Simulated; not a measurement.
# EuMg2Bi2, PBE: a self-consistent calculation at fixed positions

Program: an electronic-structure code (development build), plane waves with its own PAW datasets. The cell is a known structure type with other elements put in, then strained and with its atoms displaced. It was generated, and needn't be a real material.

## Input

Lengths are in Å, energies in eV and positions fractional. Keys for the starting density, mixing and convergence are left out.

```yaml
crystal:
  lattice:
    - [4.883125, 0.083291, 0.023749]
    - [-2.369431, 3.998288, -0.136764]
    - [0.038468, -0.233589, 7.775561]
  atoms:
    - { symbol: Eu, position: [0.01613, 0.964839, 0.978008] }
    - { symbol: Mg, position: [0.31428, 0.663336, 0.61445] }
    - { symbol: Mg, position: [0.63815, 0.326772, 0.37686] }
    - { symbol: Bi, position: [0.335859, 0.635885, 0.228496] }
    - { symbol: Bi, position: [0.707172, 0.310407, 0.739813] }
kpoints:
  mp_grid: { grid: [4, 5, 3], shift: [0.0, 0.5, 0.5] }
magnetization:
  spin_polarized: false
scf:
  occupations: { method: fermi_dirac }
  lower_state_search: "off"
hamiltonian:
  pseudopotentials: { kind: paw }
  xc: pbe
basis:
  ecutwfc: 420
```

## Result

- Free energy: -37402.7414 eV per cell, -7480.5483 eV per atom (its zero depends on the PAW datasets)
- Energy extrapolated to zero smearing: -37402.2669 eV per cell
- Valence electrons: 67
- k-points at the start of the run: 31
- Spin: not polarised

Electrons near each atom are the smooth valence density's integral over a sphere (radii in Å: Eu 1.40, Mg 1.40, Bi 1.40). The spheres may overlap, only waves up to 11 Å⁻¹ are summed, and the values aren't ionic charges.

| Atom | Electrons |
|---|---|
| Eu 1 | 14.73 |
| Mg 2 | 8.91 |
| Mg 3 | 8.88 |
| Bi 4 | 13.02 |
| Bi 5 | 13.08 |

Long-wave Fourier components of the smooth valence density, as its integral over the cell times exp(-iG·r), in electrons:

| h k l | d, Å | Re | Im |
|---|---|---|---|
| 0 0 1 | 7.764 | 2.45 | 1.81 |
| 1 0 0 | 4.243 | -4.49 | -1.36 |
| 1 -1 0 | 4.112 | -7.77 | -1.09 |
| 0 1 0 | 4.032 | -6.74 | 0.57 |
| 0 0 2 | 3.882 | -7.24 | -0.70 |
| 1 0 -1 | 3.758 | 25.4 | -7.23 |
| 1 -1 1 | 3.696 | 22.5 | -5.76 |
| 1 0 1 | 3.689 | 7.81 | 3.66 |
| 0 1 -1 | 3.672 | 9.06 | -0.16 |
| 1 -1 -1 | 3.574 | 9.78 | 2.55 |
| 0 1 1 | 3.492 | 21.4 | 7.68 |
| 1 0 -2 | 2.896 | 26.4 | -4.66 |
| 0 1 -2 | 2.886 | 3.74 | -0.44 |
| 1 -1 2 | 2.882 | 30.3 | 0.63 |

This state isn't known to be the ground state.
